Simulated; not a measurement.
# NbCl6K2, PBE: a self-consistent calculation at fixed positions

Program: an electronic-structure code (development build), plane waves with its own PAW datasets. The cell is a crystal's, with a point defect. It was generated, and needn't be a real material.

## Input

Lengths are in Å, energies in eV and positions fractional. Keys for the starting density, mixing and convergence are left out.

```yaml
crystal:
  lattice:
    - [0.140479, 4.845151, 4.868194]
    - [5.07935, -0.015312, 5.023985]
    - [5.048122, 4.969713, 0.015916]
  atoms:
    - { symbol: Nb, position: [0.004333, 0.001805, 0.998922] }
    - { symbol: Cl, position: [0.76251, 0.247225, 0.752282] }
    - { symbol: Cl, position: [0.758702, 0.244514, 0.234517] }
    - { symbol: Cl, position: [0.239769, 0.759243, 0.240861] }
    - { symbol: Cl, position: [0.244083, 0.757238, 0.752462] }
    - { symbol: Cl, position: [0.755834, 0.760864, 0.243792] }
    - { symbol: Cl, position: [0.242288, 0.234326, 0.758111] }
    - { symbol: K, position: [0.75628, 0.747754, 0.755309] }
    - { symbol: K, position: [0.245213, 0.252645, 0.250324] }
kpoints:
  mp_grid: { grid: [3, 3, 3], shift: [0.0, 0.5, 0.5] }
magnetization:
  spin_polarized: false
scf:
  occupations: { method: fermi_dirac }
  lower_state_search: "off"
hamiltonian:
  pseudopotentials: { kind: paw }
  xc: pbe
basis:
  ecutwfc: 420
```

## Result

- Free energy: -14119.2425 eV per cell, -1568.8047 eV per atom (its zero depends on the PAW datasets)
- Energy extrapolated to zero smearing: -14119.1304 eV per cell
- Valence electrons: 73
- k-points at the start of the run: 14
- Spin: not polarised

Electrons near each atom are the smooth valence density's integral over a sphere (radii in Å: Nb 1.40, Cl 1.28, K 1.40). The spheres may overlap, only waves up to 11 Å⁻¹ are summed, and the values aren't ionic charges.

| Atom | Electrons |
|---|---|
| Nb 1 | 11.42 |
| Cl 2 | 6.26 |
| Cl 3 | 6.26 |
| Cl 4 | 6.28 |
| Cl 5 | 6.24 |
| Cl 6 | 6.25 |
| Cl 7 | 6.29 |
| K 8 | 7.79 |
| K 9 | 7.78 |

Long-wave Fourier components of the smooth valence density, as its integral over the cell times exp(-iG·r), in electrons:

| h k l | d, Å | Re | Im |
|---|---|---|---|
| 0 1 0 | 5.791 | 12.1 | -0.09 |
| 1 1 1 | 5.765 | 12.3 | -0.23 |
| 0 0 1 | 5.743 | 12.3 | 0.11 |
| 1 0 0 | 5.552 | 12.6 | -0.26 |
| 0 1 1 | 4.990 | 7.04 | -0.06 |
| 1 1 0 | 4.934 | 7.04 | -0.99 |
| 1 0 1 | 4.913 | 7.02 | 0.30 |
| 1 2 1 | 3.572 | 10.8 | -1.31 |
| 1 1 2 | 3.542 | 10.7 | -1.32 |
| 0 1 -1 | 3.533 | 10.7 | -0.17 |
| 1 -1 0 | 3.462 | 10.6 | -0.32 |
| 1 0 -1 | 3.449 | 10.6 | -0.04 |
| 2 1 1 | 3.432 | 10.6 | -0.69 |
| 1 2 2 | 3.042 | 7.40 | -0.34 |

This state isn't known to be the ground state.
